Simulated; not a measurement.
# NBiCa3, a composed functional: a self-consistent calculation at fixed positions

Program: an electronic-structure code (development build), plane waves with its own PAW datasets. The cell is a known structure type with other elements put in, at an estimated volume, with no exact symmetry. It was generated, and needn't be a real material.

## Input

Lengths are in Å, energies in eV and positions fractional. Keys for the starting density, mixing and convergence are left out.

```yaml
crystal:
  lattice:
    - [4.77836845, -0.00880276, 0.00169535]
    - [-0.00880276, 4.77142652, 0.00566373]
    - [0.00169535, 0.00566373, 4.78283225]
  atoms:
    - { symbol: "N", position: [0.506278, 0.506281, 0.494875] }
    - { symbol: Bi, position: [0.990861, 0.998773, 0.987286] }
    - { symbol: Ca, position: [0.981198, 0.495653, 0.497402] }
    - { symbol: Ca, position: [0.497432, 0.004222, 0.493934] }
    - { symbol: Ca, position: [0.512479, 0.483297, 0.955775] }
kpoints:
  mp_grid: { grid: [4, 4, 4], shift: [0.0, 0.5, 0.5] }
magnetization:
  spin_polarized: false
scf:
  occupations: { method: gaussian, width: 0.1292 }
  lower_state_search: "off"
hamiltonian:
  pseudopotentials: { kind: paw }
  xc: { exchange: { rpw86: 0.58, pbe: 0.42 }, correlation: pbe }
basis:
  ecutwfc: 420
```

## Result

- Free energy: -18321.0342 eV per cell, -3664.2068 eV per atom (its zero depends on the PAW datasets)
- Energy extrapolated to zero smearing: -18321.0342 eV per cell
- Valence electrons: 50
- k-points at the start of the run: 32
- Spin: not polarised

Electrons near each atom are the smooth valence density's integral over a sphere (radii in Å: N 1.02, Bi 1.40, Ca 1.40). The spheres may overlap, only waves up to 11 Å⁻¹ are summed, and the values aren't ionic charges.

| Atom | Electrons |
|---|---|
| N 1 | 4.83 |
| Bi 2 | 13.07 |
| Ca 3 | 8.64 |
| Ca 4 | 8.62 |
| Ca 5 | 8.67 |

Long-wave Fourier components of the smooth valence density, as its integral over the cell times exp(-iG·r), in electrons:

| h k l | d, Å | Re | Im |
|---|---|---|---|
| 0 0 1 | 4.783 | -1.03 | 2.45 |
| 1 0 0 | 4.778 | -0.75 | 2.22 |
| 0 1 0 | 4.771 | -0.69 | -0.94 |
| 1 -1 0 | 3.383 | 6.70 | -1.51 |
| 0 1 1 | 3.382 | 7.17 | -1.36 |
| 1 0 1 | 3.382 | 6.85 | -0.52 |
| 1 0 -1 | 3.379 | 7.17 | 0.91 |
| 0 1 -1 | 3.374 | 6.82 | 0.60 |
| 1 1 0 | 3.370 | 6.79 | -0.40 |
| 1 -1 -1 | 2.763 | 19.1 | -2.04 |
| 1 -1 1 | 2.760 | 19.5 | 2.30 |
| 1 1 1 | 2.758 | 19.2 | 3.75 |
| 1 1 -1 | 2.752 | 19.4 | -0.62 |
| 0 0 2 | 2.391 | 21.5 | 3.92 |

This state isn't known to be the ground state.
